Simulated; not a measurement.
# Pt2Sn2Hf2, PBEsol with spin-orbit coupling: a self-consistent calculation at fixed positions

Program: an electronic-structure code (development build), plane waves with its own PAW datasets. The cell is strained, with displaced atoms. It was generated, and needn't be a real material.

## Input

Lengths are in Å, energies in eV and positions fractional. Keys for the starting density, mixing and convergence are left out.

```yaml
crystal:
  lattice:
    - [-6.166205, 3.103389, 3.17612]
    - [3.041869, -0.01399, 3.107643]
    - [3.037651, 3.022257, -0.009772]
  atoms:
    - { symbol: Pt, position: [0.254862, 0.782956, 0.744309] }
    - { symbol: Pt, position: [0.763036, 0.226899, 0.227636] }
    - { symbol: Sn, position: [0.99181, 0.982968, 0.998125] }
    - { symbol: Sn, position: [0.469664, 0.494795, 0.481997] }
    - { symbol: Hf, position: [0.116571, 0.415116, 0.319518] }
    - { symbol: Hf, position: [0.631836, 0.890296, 0.877669] }
kpoints:
  mp_grid: { grid: [3, 5, 5], shift: [0.5, 0.5, 0.5] }
magnetization:
  noncollinear: true
  spin_orbit: true
scf:
  occupations: { method: fermi_dirac }
hamiltonian:
  pseudopotentials: { kind: paw_fr }
  xc: pbesol
basis:
  ecutwfc: 420
```

## Result

- Free energy: -67971.3180 eV per cell, -11328.5530 eV per atom (its zero depends on the PAW datasets)
- Energy extrapolated to zero smearing: -67971.2689 eV per cell
- Valence electrons: 116
- k-points at the start of the run: 38
- Spin: spinor wavefunctions, with every site's spin moment under 0.01 μB

Electrons near each atom are the smooth valence density's integral over a sphere (radii in Å: Pt 1.40, Sn 1.40, Hf 1.40). The spheres may overlap, only waves up to 11 Å⁻¹ are summed, and the values aren't ionic charges.

| Atom | Electrons |
|---|---|
| Pt 1 | 17.16 |
| Pt 2 | 17.24 |
| Sn 3 | 12.74 |
| Sn 4 | 12.63 |
| Hf 5 | 24.65 |
| Hf 6 | 24.47 |

Long-wave Fourier components of the smooth valence density, as the integral over the cell of the density times exp(-iG·r), in electrons:

| h k l | d, Å | Re | Im |
|---|---|---|---|
| 1 0 0 | 7.189 | 2.67 | -0.14 |
| 0 1 0 | 3.741 | 2.66 | 3.09 |
| 1 -1 -1 | 3.671 | -8.02 | 1.19 |
| 0 0 1 | 3.666 | 7.19 | -5.01 |
| 2 0 0 | 3.595 | -6.49 | -31.2 |
| 1 -1 0 | 3.550 | -12.7 | 39.0 |
| 1 0 -1 | 3.542 | 0.19 | 42.1 |
| 0 1 1 | 3.527 | -5.38 | 39.1 |
| 1 1 0 | 3.127 | 3.42 | 7.35 |
| 2 -1 -1 | 3.061 | 1.90 | -2.46 |
| 1 0 1 | 3.046 | 4.30 | -2.18 |
| 2 0 -1 | 2.843 | -0.11 | -3.25 |
| 1 1 1 | 2.826 | 0.90 | 2.40 |
| 2 -1 0 | 2.818 | -8.88 | 0.97 |

This state isn't known to be the ground state.
